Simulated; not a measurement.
# Gd2In3Mg3, PBEsol: a self-consistent calculation at fixed positions

Program: an electronic-structure code (development build), plane waves with its own PAW datasets. The cell is a crystal's, with a point defect. It was generated, and needn't be a real material.

## Input

Lengths are in Å, energies in eV and positions fractional. Keys for the starting density, mixing and convergence are left out.

```yaml
crystal:
  lattice:
    - [3.781701, 6.510795, 0.011075]
    - [-3.778507, 6.508951, 0.00298]
    - [0.005, 0.005013, 4.679259]
  atoms:
    - { symbol: Gd, position: [0.563478, 0.447478, 0.035874] }
    - { symbol: Gd, position: [0.480549, 0.986591, 0.999316] }
    - { symbol: In, position: [0.999414, 0.968708, 0.00923] }
    - { symbol: Mg, position: [0.26452, 0.740966, 0.497389] }
    - { symbol: Mg, position: [0.745927, 0.022185, 0.474459] }
    - { symbol: Mg, position: [0.96188, 0.2612, 0.488292] }
    - { symbol: In, position: [0.319313, 0.338655, 0.508418] }
    - { symbol: In, position: [0.644764, 0.66614, 0.522793] }
kpoints:
  mp_grid: { grid: [3, 3, 4], shift: [0.0, 0.0, 0.0] }
magnetization:
  spin_polarized: false
scf:
  occupations: { method: fermi_dirac, width: 0.078 }
  lower_state_search: "off"
hamiltonian:
  pseudopotentials: { kind: paw }
  xc: pbesol
basis:
  ecutwfc: 420
```

## Result

- Free energy: -40754.3684 eV per cell, -5094.2960 eV per atom (its zero depends on the PAW datasets)
- Energy extrapolated to zero smearing: -40753.6932 eV per cell
- Valence electrons: 105
- k-points at the start of the run: 19
- Spin: not polarised

Electrons near each atom are the smooth valence density's integral over a sphere (radii in Å: Gd 1.40, In 1.40, Mg 1.40). The spheres may overlap, only waves up to 11 Å⁻¹ are summed, and the values aren't ionic charges.

| Atom | Electrons |
|---|---|
| Gd 1 | 15.85 |
| Gd 2 | 15.82 |
| In 3 | 11.50 |
| Mg 4 | 9.00 |
| Mg 5 | 8.99 |
| Mg 6 | 8.87 |
| In 7 | 11.51 |
| In 8 | 11.66 |

Long-wave Fourier components of the smooth valence density, as its integral over the cell times exp(-iG·r), in electrons:

| h k l | d, Å | Re | Im |
|---|---|---|---|
| 1 0 0 | 6.539 | -22.7 | 5.09 |
| 0 1 0 | 6.537 | 7.95 | -2.55 |
| 1 1 0 | 6.510 | 12.5 | -3.27 |
| 0 0 1 | 4.679 | -7.47 | -3.78 |
| 1 0 1 | 3.811 | -9.93 | 3.05 |
| 0 1 -1 | 3.806 | 14.6 | -0.23 |
| 0 1 1 | 3.803 | 10.2 | -0.04 |
| 1 1 1 | 3.803 | 8.45 | -5.02 |
| 1 0 -1 | 3.800 | -13.5 | 2.06 |
| 1 1 -1 | 3.796 | 5.60 | 3.97 |
| 1 -1 0 | 3.780 | 12.2 | 8.07 |
| 2 1 0 | 3.765 | 21.4 | 1.09 |
| 1 2 0 | 3.763 | -3.46 | 12.7 |
| 2 0 0 | 3.270 | 11.8 | -2.64 |

This state isn't known to be the ground state.
